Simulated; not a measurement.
# Pb3F6Sr2MgO6B2, PBE: a self-consistent calculation at fixed positions

Program: an electronic-structure code (development build), plane waves with its own PAW datasets. The cell is a stack of two films. It was generated, and needn't be a real material.

## Input

Lengths are in Å, energies in eV and positions fractional. Keys for the starting density, mixing and convergence are left out.

```yaml
crystal:
  lattice:
    - [6.608302, 0.044876, 0.008207]
    - [-0.036306, -5.356879, -0.002537]
    - [0.013588, 0.005192, 10.901922]
  atoms:
    - { symbol: Pb, position: [0.443366, 0.709462, 0.317112] }
    - { symbol: Pb, position: [0.956122, 0.424367, 0.525493] }
    - { symbol: Pb, position: [0.945929, 0.002669, 0.106232] }
    - { symbol: F, position: [0.681508, 0.943981, 0.402517] }
    - { symbol: F, position: [0.222706, 0.954417, 0.410888] }
    - { symbol: F, position: [0.44278, 0.945723, 0.11452] }
    - { symbol: F, position: [0.442752, 0.490368, 0.509136] }
    - { symbol: F, position: [0.676315, 0.477003, 0.213562] }
    - { symbol: F, position: [0.208398, 0.485177, 0.212999] }
    - { symbol: Sr, position: [0.823592, 0.491476, 0.921702] }
    - { symbol: Sr, position: [0.400115, 0.004345, 0.88113] }
    - { symbol: Mg, position: [0.928384, 0.01373, 0.738501] }
    - { symbol: O, position: [0.181996, 0.744328, 0.718487] }
    - { symbol: O, position: [0.689819, 0.742652, 0.745795] }
    - { symbol: O, position: [0.675786, 0.277196, 0.757094] }
    - { symbol: O, position: [0.185339, 0.268537, 0.729272] }
    - { symbol: O, position: [0.276249, 0.489218, 0.89143] }
    - { symbol: O, position: [0.954293, 0.015997, 0.91524] }
    - { symbol: B, position: [0.229741, 0.479994, 0.772547] }
    - { symbol: B, position: [0.667666, 0.500646, 0.683798] }
kpoints:
  mp_grid: { grid: [3, 4, 2], shift: [0.0, 0.0, 0.0] }
magnetization:
  spin_polarized: false
scf:
  occupations: { method: fermi_dirac }
  lower_state_search: "off"
hamiltonian:
  pseudopotentials: { kind: paw }
  xc: pbe
basis:
  ecutwfc: 420
```

## Result

- Free energy: -53304.3832 eV per cell, -2665.2192 eV per atom (its zero depends on the PAW datasets)
- Energy extrapolated to zero smearing: -53304.2948 eV per cell
- Valence electrons: 156
- k-points at the start of the run: 14
- Spin: not polarised

Electrons near each atom are the smooth valence density's integral over a sphere (radii in Å: Pb 1.40, F 0.96, Sr 1.40, Mg 1.40, O 0.95, B 1.15). The spheres may overlap, only waves up to 11 Å⁻¹ are summed, and the values aren't ionic charges.

| Atom | Electrons |
|---|---|
| Pb 1 | 11.80 |
| Pb 2 | 11.69 |
| Pb 3 | 11.86 |
| F 4 | 6.62 |
| F 5 | 6.60 |
| F 6 | 6.62 |
| F 7 | 6.57 |
| F 8 | 6.61 |
| F 9 | 6.60 |
| Sr 10 | 8.05 |
| Sr 11 | 7.98 |
| Mg 12 | 9.33 |
| O 13 | 5.64 |
| O 14 | 5.74 |
| O 15 | 5.79 |
| O 16 | 5.94 |
| O 17 | 5.83 |
| O 18 | 5.66 |
| B 19 | 5.53 |
| B 20 | 3.63 |

Long-wave Fourier components of the smooth valence density, as its integral over the cell times exp(-iG·r), in electrons:

| h k l | d, Å | Re | Im |
|---|---|---|---|
| 0 0 1 | 10.902 | 3.04 | 12.2 |
| 1 0 0 | 6.608 | 4.38 | -1.21 |
| 1 0 1 | 5.657 | 1.79 | 20.0 |
| 1 0 -1 | 5.645 | 10.5 | -14.7 |
| 0 0 2 | 5.451 | -19.1 | 11.5 |
| 0 1 0 | 5.356 | -0.20 | 7.40 |
| 0 1 -1 | 4.809 | 1.95 | -2.33 |
| 0 1 1 | 4.806 | 29.1 | -4.16 |
| 1 0 2 | 4.210 | 13.3 | -12.0 |
| 1 0 -2 | 4.200 | 2.10 | 15.4 |
| 1 -1 0 | 4.189 | 4.14 | 18.1 |
| 1 1 0 | 4.134 | 13.9 | -12.9 |
| 1 -1 1 | 3.913 | 12.8 | -1.13 |
| 1 -1 -1 | 3.907 | -2.54 | -10.2 |

This state isn't known to be the ground state.
